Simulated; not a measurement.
# ScB2, r2SCANh: a self-consistent calculation at fixed positions

Program: an electronic-structure code (development build), plane waves with its own PAW datasets. The cell matches entry 1510831 of the Crystallography Open Database, at 1.046 times its volume per atom.

## Input

Lengths are in Å, energies in eV and positions fractional. Keys for the starting density, mixing and convergence are left out.

```yaml
crystal:
  lattice:
    - [1.598781, 2.76917, 0.0]
    - [-1.598781, 2.76917, 0.0]
    - [0.0, 0.0, 3.573149]
  atoms:
    - { symbol: Sc, position: [0.0, 0.0, 0.0] }
    - { symbol: B, position: [0.3333, 0.3334, 0.5] }
    - { symbol: B, position: [0.6666, 0.6667, 0.5] }
kpoints:
  mp_grid: { grid: [4, 4, 3], shift: [0, 0, 0] }
magnetization:
  spin_polarized: false
scf:
  occupations: { method: gaussian, width: 0.0836 }
hamiltonian:
  pseudopotentials: { kind: paw }
  xc: r2scanh
basis:
  ecutwfc: 500
```

## Result

The hybrid ran on the mesh above. Its free energy and density were then corrected to a 6×6×5 mesh, by adding the change that an r2SCAN run showed between the two meshes.

- Free energy: -2456.0839 eV per cell, -818.6946 eV per atom (its zero depends on the PAW datasets)
- Valence electrons: 17
- k-points at the start of the run: 14
- Spin: not polarised

Electrons near each atom are the smooth valence density's integral over a sphere (radii in Å: Sc 1.40, B 1.15). The spheres may overlap, only waves up to 11 Å⁻¹ are summed, and the values aren't ionic charges.

| Atom | Electrons |
|---|---|
| Sc 1 | 9.76 |
| B 2 | 3.09 |
| B 3 | 3.09 |

Long-wave Fourier components of the smooth valence density, as its integral over the cell times exp(-iG·r), in electrons:

| h k l | d, Å | Re | Im |
|---|---|---|---|
| 0 0 1 | 3.573 | 3.71 | 0.00 |
| 1 1 0 | 2.769 | 4.60 | 0.00 |
| 0 1 0 | 2.769 | 4.59 | 0.00 |
| 1 0 0 | 2.769 | 4.59 | 0.00 |
| 1 1 1 | 2.189 | 5.27 | 0.00 |
| 1 1 -1 | 2.189 | 5.27 | 0.00 |
| 0 1 1 | 2.189 | 5.26 | 0.00 |
| 0 1 -1 | 2.189 | 5.26 | 0.00 |
| 1 0 1 | 2.189 | 5.26 | 0.00 |
| 1 0 -1 | 2.189 | 5.26 | 0.00 |
| 0 0 2 | 1.787 | 3.91 | 0.00 |
| 1 2 0 | 1.599 | 2.87 | 0.00 |
| 2 1 0 | 1.599 | 2.87 | 0.00 |
| 1 -1 0 | 1.599 | 2.87 | 0.00 |

This state isn't known to be the ground state.
